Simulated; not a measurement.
# Ta2O9SrBa3, a composed functional: a self-consistent calculation at fixed positions

Program: an electronic-structure code (development build), plane waves with its own PAW datasets. The cell is strained, with displaced atoms. It was generated, and needn't be a real material.

## Input

Lengths are in Å, energies in eV and positions fractional. Keys for the starting density, mixing and convergence are left out.

```yaml
crystal:
  lattice:
    - [2.959826, 5.001492, -0.06097]
    - [-3.325027, 5.212341, -0.025714]
    - [-0.044263, -0.062833, 7.33488]
  atoms:
    - { symbol: Ta, position: [0.335923, 0.331892, 0.161206] }
    - { symbol: Ta, position: [0.657715, 0.670257, 0.841494] }
    - { symbol: O, position: [0.164005, 0.682991, 0.325594] }
    - { symbol: O, position: [0.182797, 0.173706, 0.34462] }
    - { symbol: O, position: [0.671932, 0.163681, 0.324946] }
    - { symbol: O, position: [0.847514, 0.344001, 0.67871] }
    - { symbol: O, position: [0.327132, 0.834685, 0.685544] }
    - { symbol: O, position: [0.826485, 0.855199, 0.651055] }
    - { symbol: Sr, position: [0.023286, 0.989659, 0.514105] }
    - { symbol: Ba, position: [0.995568, 0.010511, 0.991927] }
    - { symbol: O, position: [0.487349, 0.523445, 0.003222] }
    - { symbol: O, position: [0.019611, 0.488755, 0.013404] }
    - { symbol: O, position: [0.503868, 0.984958, 0.00251] }
    - { symbol: Ba, position: [0.321972, 0.328602, 0.677991] }
    - { symbol: Ba, position: [0.625018, 0.667954, 0.332352] }
kpoints:
  mp_grid: { grid: [4, 3, 3], shift: [0.0, 0.5, 0.5] }
magnetization:
  spin_polarized: false
scf:
  occupations: { method: fermi_dirac }
  lower_state_search: "off"
hamiltonian:
  pseudopotentials: { kind: paw }
  xc: { exchange: { b88: 0.37, pbe: 0.63 }, correlation: pbesol }
basis:
  ecutwfc: 420
```

## Result

- Free energy: -46522.1702 eV per cell, -3101.4780 eV per atom (its zero depends on the PAW datasets)
- Energy extrapolated to zero smearing: -46522.1700 eV per cell
- Valence electrons: 120
- k-points at the start of the run: 19
- Spin: not polarised

Electrons near each atom are the smooth valence density's integral over a sphere (radii in Å: Ta 1.40, O 0.95, Sr 1.40, Ba 1.40). The spheres may overlap, only waves up to 11 Å⁻¹ are summed, and the values aren't ionic charges.

| Atom | Electrons |
|---|---|
| Ta 1 | 11.24 |
| Ta 2 | 11.15 |
| O 3 | 5.62 |
| O 4 | 5.65 |
| O 5 | 5.62 |
| O 6 | 5.62 |
| O 7 | 5.73 |
| O 8 | 5.66 |
| Sr 9 | 9.02 |
| Ba 10 | 7.35 |
| O 11 | 5.72 |
| O 12 | 5.71 |
| O 13 | 5.66 |
| Ba 14 | 7.35 |
| Ba 15 | 7.36 |

Long-wave Fourier components of the smooth valence density, as its integral over the cell times exp(-iG·r), in electrons:

| h k l | d, Å | Re | Im |
|---|---|---|---|
| 0 0 1 | 7.334 | 4.38 | 0.66 |
| 0 1 0 | 5.516 | -0.98 | 0.95 |
| 1 0 0 | 5.184 | -3.69 | -3.72 |
| 1 1 0 | 5.097 | -1.28 | -2.27 |
| 0 1 1 | 4.411 | -23.3 | 1.58 |
| 0 1 -1 | 4.405 | -0.02 | -1.32 |
| 1 0 -1 | 4.273 | 0.53 | -1.85 |
| 1 1 -1 | 4.221 | -23.4 | -0.19 |
| 1 0 1 | 4.195 | -23.2 | 2.37 |
| 1 1 1 | 4.151 | 3.40 | -0.35 |
| 0 0 2 | 3.667 | -2.77 | -0.75 |
| 1 -1 0 | 3.136 | 15.2 | 3.51 |
| 1 2 0 | 3.079 | 15.4 | 5.24 |
| 0 1 2 | 3.056 | -1.94 | 1.38 |

This state isn't known to be the ground state.
